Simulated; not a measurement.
# SnMn3N, a composed functional: a self-consistent calculation at fixed positions

Program: an electronic-structure code (development build), plane waves with its own PAW datasets. The cell is strained, with displaced atoms. It was generated, and needn't be a real material.

## Input

Lengths are in Å, energies in eV and positions fractional. Keys for the starting density, mixing and convergence are left out.

```yaml
crystal:
  lattice:
    - [4.047052, 0.015173, -0.032632]
    - [0.015173, 4.093237, 0.012957]
    - [-0.032632, 0.012957, 3.994692]
  atoms:
    - { symbol: Sn, position: [0.048599, 0.023056, 0.006543] }
    - { symbol: Mn, position: [0.978397, 0.528894, 0.583755], spin: 4.5 }
    - { symbol: Mn, position: [0.519191, 0.005597, 0.462933], spin: 4.5 }
    - { symbol: Mn, position: [0.480634, 0.454631, 0.011956], spin: 4.5 }
    - { symbol: "N", position: [0.443299, 0.533782, 0.557062] }
kpoints:
  mp_grid: { grid: [5, 5, 5], shift: [0, 0, 0] }
magnetization:
  spin_polarized: true
scf:
  occupations: { method: fermi_dirac }
hamiltonian:
  pseudopotentials: { kind: paw }
  xc:
    exchange: hjs_pbesol
    correlation: pbesol
    exx: { coeff: 0.304, omega: 0.258 }
basis:
  ecutwfc: 420
```

## Result

- Free energy: -17994.6422 eV per cell, -3598.9284 eV per atom (its zero depends on the PAW datasets)
- Energy extrapolated to zero smearing: -17994.6227 eV per cell
- Valence electrons: 64
- k-points at the start of the run: 63
- Spin: collinear
- Total spin moment of the cell: about 4.2 μB

Electrons near each atom are the smooth valence density's integral over a sphere (radii in Å: Sn 1.40, Mn 1.40, N 1.02). The spheres may overlap, only waves up to 11 Å⁻¹ are summed, and the values aren't ionic charges. The spin moments are the program's own, from other spheres that don't overlap.

| Atom | Electrons | Spin moment, μB |
|---|---|---|
| Sn 1 | 12.68 | -0.04 |
| Mn 2 | 14.75 | 3.42 |
| Mn 3 | 14.57 | 3.62 |
| Mn 4 | 14.92 | -3.28 |
| N 5 | 5.14 | -0.02 |

Long-wave Fourier components of the smooth valence density, as its integral over the cell times exp(-iG·r), in electrons:

| h k l | d, Å | Re | Im |
|---|---|---|---|
| 0 1 0 | 4.093 | -5.27 | -2.27 |
| 1 0 0 | 4.047 | -6.08 | -2.88 |
| 0 0 1 | 3.994 | -3.64 | 3.35 |
| 1 1 0 | 2.889 | -0.43 | 3.13 |
| 0 1 1 | 2.868 | -1.60 | -14.0 |
| 1 -1 0 | 2.867 | 0.87 | -3.40 |
| 1 0 -1 | 2.866 | 1.71 | -11.5 |
| 0 1 -1 | 2.849 | 1.42 | 2.20 |
| 1 0 1 | 2.820 | 1.25 | 1.84 |
| 1 1 -1 | 2.349 | 26.9 | 0.91 |
| 1 -1 -1 | 2.347 | 27.5 | 0.04 |
| 1 1 1 | 2.333 | 27.0 | -3.59 |
| 1 -1 1 | 2.312 | 28.8 | -4.36 |
| 0 2 0 | 2.046 | 28.5 | -1.54 |

This state isn't known to be the ground state.
